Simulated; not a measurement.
# Au4Ga4, PBE: a self-consistent calculation at fixed positions

Program: an electronic-structure code (development build), plane waves with its own PAW datasets. The cell is a known structure type with other elements put in, then strained and with its atoms displaced. It was generated, and needn't be a real material.

## Input

Lengths are in Å, energies in eV and positions fractional. Keys for the starting density, mixing and convergence are left out.

```yaml
crystal:
  lattice:
    - [5.323485, 0.033097, -0.040111]
    - [0.033097, 5.265694, -0.049243]
    - [-0.040111, -0.049243, 5.151115]
  atoms:
    - { symbol: Au, position: [0.407394, 0.341, 0.409644] }
    - { symbol: Au, position: [0.120697, 0.576692, 0.907958] }
    - { symbol: Au, position: [0.895456, 0.093631, 0.57296] }
    - { symbol: Au, position: [0.598562, 0.876705, 0.135526] }
    - { symbol: Ga, position: [0.124844, 0.102774, 0.097452] }
    - { symbol: Ga, position: [0.442943, 0.914609, 0.586232] }
    - { symbol: Ga, position: [0.608688, 0.408176, 0.914033] }
    - { symbol: Ga, position: [0.915478, 0.589631, 0.408228] }
kpoints:
  mp_grid: { grid: [4, 4, 4], shift: [0.0, 0.0, 0.5] }
magnetization:
  spin_polarized: false
scf:
  occupations: { method: fermi_dirac }
  lower_state_search: "off"
hamiltonian:
  pseudopotentials: { kind: paw }
  xc: pbe
basis:
  ecutwfc: 420
```

## Result

- Free energy: -67729.5679 eV per cell, -8466.1960 eV per atom (its zero depends on the PAW datasets)
- Energy extrapolated to zero smearing: -67729.5158 eV per cell
- Valence electrons: 128
- k-points at the start of the run: 32
- Spin: not polarised

Electrons near each atom are the smooth valence density's integral over a sphere (radii in Å: Au 1.40, Ga 1.40). The spheres may overlap, only waves up to 11 Å⁻¹ are summed, and the values aren't ionic charges.

| Atom | Electrons |
|---|---|
| Au 1 | 17.94 |
| Au 2 | 17.80 |
| Au 3 | 17.87 |
| Au 4 | 17.93 |
| Ga 5 | 11.99 |
| Ga 6 | 12.12 |
| Ga 7 | 11.92 |
| Ga 8 | 11.92 |

Long-wave Fourier components of the smooth valence density, as its integral over the cell times exp(-iG·r), in electrons:

| h k l | d, Å | Re | Im |
|---|---|---|---|
| 1 0 0 | 5.323 | -3.70 | 0.15 |
| 0 1 0 | 5.265 | 1.63 | -4.88 |
| 0 0 1 | 5.150 | -4.07 | -5.79 |
| 1 1 0 | 3.766 | -9.46 | 7.11 |
| 1 0 -1 | 3.729 | 0.20 | -12.6 |
| 1 -1 0 | 3.720 | -0.15 | 6.62 |
| 0 1 -1 | 3.716 | -9.19 | 14.5 |
| 1 0 1 | 3.674 | 1.47 | 1.69 |
| 0 1 1 | 3.647 | -8.03 | 4.72 |
| 1 1 -1 | 3.076 | 2.27 | -23.0 |
| 1 -1 1 | 3.019 | -4.44 | -13.5 |
| 1 -1 -1 | 3.012 | -0.34 | 16.1 |
| 1 1 1 | 3.006 | -2.35 | 12.9 |
| 2 0 0 | 2.661 | 22.9 | -4.36 |

This state isn't known to be the ground state.
